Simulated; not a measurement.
# O6WSr2Re, PBE: a self-consistent calculation at fixed positions

Program: an electronic-structure code (development build), plane waves with its own PAW datasets. The cell is a known structure type with other elements put in, then strained and with its atoms displaced. It was generated, and needn't be a real material.

## Input

Lengths are in Å, energies in eV and positions fractional. Keys for the starting density, mixing and convergence are left out.

```yaml
crystal:
  lattice:
    - [-0.051412, 4.132493, 4.180769]
    - [4.097628, 0.102284, 4.027073]
    - [4.102921, 3.984091, 0.096991]
  atoms:
    - { symbol: O, position: [0.739765, 0.250424, 0.267621] }
    - { symbol: O, position: [0.249681, 0.74332, 0.253435] }
    - { symbol: O, position: [0.251154, 0.737577, 0.742121] }
    - { symbol: O, position: [0.753482, 0.23174, 0.769157] }
    - { symbol: O, position: [0.254667, 0.240421, 0.735186] }
    - { symbol: O, position: [0.763905, 0.737657, 0.248864] }
    - { symbol: W, position: [0.99233, 0.002356, 0.012852] }
    - { symbol: Sr, position: [0.234511, 0.237344, 0.261453] }
    - { symbol: Sr, position: [0.752007, 0.752422, 0.757682] }
    - { symbol: Re, position: [0.489853, 0.501614, 0.507116] }
kpoints:
  mp_grid: { grid: [4, 4, 4], shift: [0.5, 0.0, 0.5] }
magnetization:
  spin_polarized: false
scf:
  occupations: { method: fermi_dirac }
  lower_state_search: "off"
hamiltonian:
  pseudopotentials: { kind: paw }
  xc: pbe
basis:
  ecutwfc: 420
```

## Result

- Free energy: -31752.4524 eV per cell, -3175.2452 eV per atom (its zero depends on the PAW datasets)
- Energy extrapolated to zero smearing: -31752.3820 eV per cell
- Valence electrons: 85
- k-points at the start of the run: 32
- Spin: not polarised

Electrons near each atom are the smooth valence density's integral over a sphere (radii in Å: O 0.95, W 1.40, Sr 1.40, Re 1.40). The spheres may overlap, only waves up to 11 Å⁻¹ are summed, and the values aren't ionic charges.

| Atom | Electrons |
|---|---|
| O 1 | 5.71 |
| O 2 | 5.75 |
| O 3 | 5.72 |
| O 4 | 5.74 |
| O 5 | 5.72 |
| O 6 | 5.72 |
| W 7 | 12.87 |
| Sr 8 | 8.00 |
| Sr 9 | 8.00 |
| Re 10 | 14.16 |

Long-wave Fourier components of the smooth valence density, as its integral over the cell times exp(-iG·r), in electrons:

| h k l | d, Å | Re | Im |
|---|---|---|---|
| 1 0 0 | 4.827 | -0.19 | -0.22 |
| 1 1 1 | 4.748 | -2.27 | -0.58 |
| 0 0 1 | 4.594 | -2.01 | -0.34 |
| 0 1 0 | 4.586 | -0.52 | -0.01 |
| 0 1 1 | 4.125 | 17.9 | 0.10 |
| 1 1 0 | 4.049 | 17.8 | 1.23 |
| 1 0 1 | 4.001 | 17.8 | 0.83 |
| 2 1 1 | 2.939 | 15.1 | 1.76 |
| 1 0 -1 | 2.909 | 14.9 | 3.66 |
| 1 -1 0 | 2.888 | 14.7 | 0.86 |
| 1 2 1 | 2.871 | 14.7 | -1.17 |
| 1 1 2 | 2.857 | 14.5 | -0.01 |
| 0 1 -1 | 2.762 | 13.8 | 0.61 |
| 1 -1 -1 | 2.508 | 0.19 | 0.09 |

This state isn't known to be the ground state.
